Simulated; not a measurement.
# Mn2P2Rb2, a composed functional: a self-consistent calculation at fixed positions

Program: an electronic-structure code (development build), plane waves with its own PAW datasets. The cell matches entry 1521903 of the Crystallography Open Database, at 0.990 times its volume per atom.

## Input

Lengths are in Å, energies in eV and positions fractional. Keys for the starting density, mixing and convergence are left out.

```yaml
crystal:
  lattice:
    - [4.25137449, 0.0, 0.0]
    - [0.0, 4.25137449, 0.0]
    - [0.0, 0.0, 7.92772717]
  atoms:
    - { symbol: Mn, position: [0.0, 0.0, 0.0] }
    - { symbol: Mn, position: [0.5, 0.5, 0.0] }
    - { symbol: P, position: [0.0, 0.5, 0.1764] }
    - { symbol: P, position: [0.5, 0.0, 0.8236] }
    - { symbol: Rb, position: [0.0, 0.5, 0.6414] }
    - { symbol: Rb, position: [0.5, 0.0, 0.3586] }
kpoints:
  mp_grid: { grid: [4, 4, 3], shift: [0.0, 0.0, 0.5] }
magnetization:
  spin_polarized: false
scf:
  occupations: { method: fermi_dirac }
  lower_state_search: "off"
hamiltonian:
  pseudopotentials: { kind: paw }
  xc: { exchange: r2scan, correlation: pbe }
basis:
  ecutwfc: 500
```

## Result

- Free energy: -15879.6380 eV per cell, -2646.6063 eV per atom (its zero depends on the PAW datasets)
- Energy extrapolated to zero smearing: -15879.5185 eV per cell
- Valence electrons: 58
- k-points at the start of the run: 12
- Spin: not polarised

Electrons near each atom are the smooth valence density's integral over a sphere (radii in Å: Mn 1.40, P 1.39, Rb 1.40). The spheres may overlap, only waves up to 11 Å⁻¹ are summed, and the values aren't ionic charges.

| Atom | Electrons |
|---|---|
| Mn 1 | 14.24 |
| Mn 2 | 14.24 |
| P 3 | 4.51 |
| P 4 | 4.51 |
| Rb 5 | 7.52 |
| Rb 6 | 7.52 |

Long-wave Fourier components of the smooth valence density, as its integral over the cell times exp(-iG·r), in electrons:

| h k l | d, Å | Re | Im |
|---|---|---|---|
| 0 0 1 | 7.928 | 22.5 | 0.00 |
| 0 0 2 | 3.964 | 17.9 | 0.00 |
| 0 1 1 | 3.747 | 0.00 | -3.33 |
| 0 1 -1 | 3.747 | 0.00 | 3.33 |
| 1 0 1 | 3.747 | 0.00 | 3.33 |
| 1 0 -1 | 3.747 | 0.00 | -3.33 |
| 1 1 0 | 3.006 | 8.71 | 0.00 |
| 1 -1 0 | 3.006 | 8.71 | 0.00 |
| 0 1 2 | 2.899 | 0.00 | 10.3 |
| 0 1 -2 | 2.899 | 0.00 | -10.3 |
| 1 0 2 | 2.899 | 0.00 | -10.3 |
| 1 0 -2 | 2.899 | 0.00 | 10.3 |
| 1 1 1 | 2.811 | 23.5 | 0.00 |
| 1 1 -1 | 2.811 | 23.5 | 0.00 |

This state isn't known to be the ground state.
